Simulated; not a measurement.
# F6SiCs2, PBE: a self-consistent calculation at fixed positions

Program: an electronic-structure code (development build), plane waves with its own PAW datasets. The cell is a known structure type with other elements put in, then strained and with its atoms displaced. It was generated, and needn't be a real material.

## Input

Lengths are in Å, energies in eV and positions fractional. Keys for the starting density, mixing and convergence are left out.

```yaml
crystal:
  lattice:
    - [0.02268, 4.488546, 4.609759]
    - [4.487752, -0.134251, 4.76669]
    - [4.522051, 4.679775, -0.16855]
  atoms:
    - { symbol: F, position: [0.807623, 0.194716, 0.187279] }
    - { symbol: F, position: [0.19209, 0.809539, 0.202913] }
    - { symbol: F, position: [0.206106, 0.804357, 0.803988] }
    - { symbol: F, position: [0.810821, 0.189667, 0.798521] }
    - { symbol: F, position: [0.173473, 0.212571, 0.804746] }
    - { symbol: F, position: [0.820092, 0.806839, 0.185738] }
    - { symbol: Si, position: [0.023139, 0.992449, 0.997203] }
    - { symbol: Cs, position: [0.246503, 0.259686, 0.246016] }
    - { symbol: Cs, position: [0.751157, 0.754749, 0.763095] }
kpoints:
  mp_grid: { grid: [4, 4, 4], shift: [0.0, 0.0, 0.5] }
magnetization:
  spin_polarized: false
scf:
  occupations: { method: fermi_dirac }
  lower_state_search: "off"
hamiltonian:
  pseudopotentials: { kind: paw }
  xc: pbe
basis:
  ecutwfc: 420
```

## Result

- Free energy: -16838.5843 eV per cell, -1870.9538 eV per atom (its zero depends on the PAW datasets)
- Energy extrapolated to zero smearing: -16838.5843 eV per cell
- Valence electrons: 64
- k-points at the start of the run: 32
- Spin: not polarised

Electrons near each atom are the smooth valence density's integral over a sphere (radii in Å: F 0.96, Si 1.40, Cs 1.40). The spheres may overlap, only waves up to 11 Å⁻¹ are summed, and the values aren't ionic charges.

| Atom | Electrons |
|---|---|
| F 1 | 6.74 |
| F 2 | 6.74 |
| F 3 | 6.76 |
| F 4 | 6.70 |
| F 5 | 6.73 |
| F 6 | 6.72 |
| Si 7 | 5.86 |
| Cs 8 | 6.68 |
| Cs 9 | 6.68 |

Long-wave Fourier components of the smooth valence density, as its integral over the cell times exp(-iG·r), in electrons:

| h k l | d, Å | Re | Im |
|---|---|---|---|
| 0 0 1 | 5.497 | 16.5 | 0.28 |
| 0 1 0 | 5.441 | 15.3 | -0.16 |
| 1 1 1 | 5.248 | 15.4 | -0.23 |
| 1 0 0 | 5.212 | 17.1 | -0.29 |
| 1 1 0 | 4.764 | 7.32 | 0.02 |
| 1 0 1 | 4.643 | 6.62 | 0.58 |
| 0 1 1 | 4.493 | 7.13 | 0.18 |
| 0 1 -1 | 3.446 | 2.17 | 0.39 |
| 1 0 -1 | 3.272 | 2.95 | 0.76 |
| 1 2 1 | 3.266 | 2.04 | -0.18 |
| 1 1 2 | 3.249 | 1.58 | -0.47 |
| 2 1 1 | 3.216 | 2.60 | -1.12 |
| 1 -1 0 | 3.209 | 1.69 | 1.62 |
| 1 1 -1 | 2.911 | -2.52 | 0.35 |

This state isn't known to be the ground state.
